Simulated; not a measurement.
# Sb4I4S4, r2SCAN: a self-consistent calculation at fixed positions

Program: an electronic-structure code (development build), plane waves with its own PAW datasets. The cell is a known structure type with other elements put in, then strained and with its atoms displaced. It was generated, and needn't be a real material.

## Input

Lengths are in Å, energies in eV and positions fractional. Keys for the starting density, mixing and convergence are left out.

```yaml
crystal:
  lattice:
    - [8.481181, 0.062325, -0.069382]
    - [0.074775, 9.864594, -0.074439]
    - [-0.033953, -0.030362, 3.97668]
  atoms:
    - { symbol: Sb, position: [0.114007, 0.111783, 0.306884] }
    - { symbol: Sb, position: [0.825893, 0.872443, 0.809379] }
    - { symbol: Sb, position: [0.672718, 0.392253, 0.227549] }
    - { symbol: Sb, position: [0.343431, 0.642809, 0.812332] }
    - { symbol: I, position: [0.440207, 0.828953, 0.173685] }
    - { symbol: I, position: [0.532011, 0.171761, 0.653082] }
    - { symbol: I, position: [0.954854, 0.698552, 0.261585] }
    - { symbol: I, position: [0.007124, 0.334591, 0.705728] }
    - { symbol: S, position: [0.81477, 0.021956, 0.269594] }
    - { symbol: S, position: [0.203719, 0.979568, 0.837801] }
    - { symbol: S, position: [0.328902, 0.446312, 0.19565] }
    - { symbol: S, position: [0.626099, 0.53566, 0.68791] }
kpoints:
  mp_grid: { grid: [2, 2, 5], shift: [0.0, 0.0, 0.0] }
magnetization:
  spin_polarized: false
scf:
  occupations: { method: fermi_dirac }
  lower_state_search: "off"
hamiltonian:
  pseudopotentials: { kind: paw }
  xc: r2scan
basis:
  ecutwfc: 500
```

## Result

- Free energy: -59730.4839 eV per cell, -4977.5403 eV per atom (its zero depends on the PAW datasets)
- Energy extrapolated to zero smearing: -59730.4560 eV per cell
- Valence electrons: 152
- k-points at the start of the run: 12
- Spin: not polarised

Electrons near each atom are the smooth valence density's integral over a sphere (radii in Å: Sb 1.40, I 1.40, S 1.32). The spheres may overlap, only waves up to 11 Å⁻¹ are summed, and the values aren't ionic charges.

| Atom | Electrons |
|---|---|
| Sb 1 | 12.99 |
| Sb 2 | 13.08 |
| Sb 3 | 12.94 |
| Sb 4 | 13.11 |
| I 5 | 15.26 |
| I 6 | 15.09 |
| I 7 | 15.16 |
| I 8 | 15.12 |
| S 9 | 5.42 |
| S 10 | 5.39 |
| S 11 | 5.21 |
| S 12 | 5.44 |

Long-wave Fourier components of the smooth valence density, as the integral over the cell of the density times exp(-iG·r), in electrons:

| h k l | d, Å | Re | Im |
|---|---|---|---|
| 0 1 0 | 9.863 | 3.06 | 3.77 |
| 1 0 0 | 8.480 | 0.70 | 3.77 |
| 1 1 0 | 6.477 | 7.95 | -4.77 |
| 1 -1 0 | 6.384 | 0.48 | 0.18 |
| 0 2 0 | 4.931 | -15.3 | 4.74 |
| 1 2 0 | 4.290 | -23.8 | 2.77 |
| 2 0 0 | 4.240 | 20.9 | 8.65 |
| 1 -2 0 | 4.236 | 18.7 | -1.34 |
| 0 0 1 | 3.976 | 1.37 | -2.43 |
| 2 1 0 | 3.916 | -41.6 | -7.02 |
| 2 -1 0 | 3.874 | 42.5 | 7.16 |
| 0 1 -1 | 3.707 | -10.1 | 21.0 |
| 0 1 1 | 3.669 | 8.66 | 17.6 |
| 1 0 -1 | 3.623 | -6.44 | 0.50 |

This state isn't known to be the ground state.
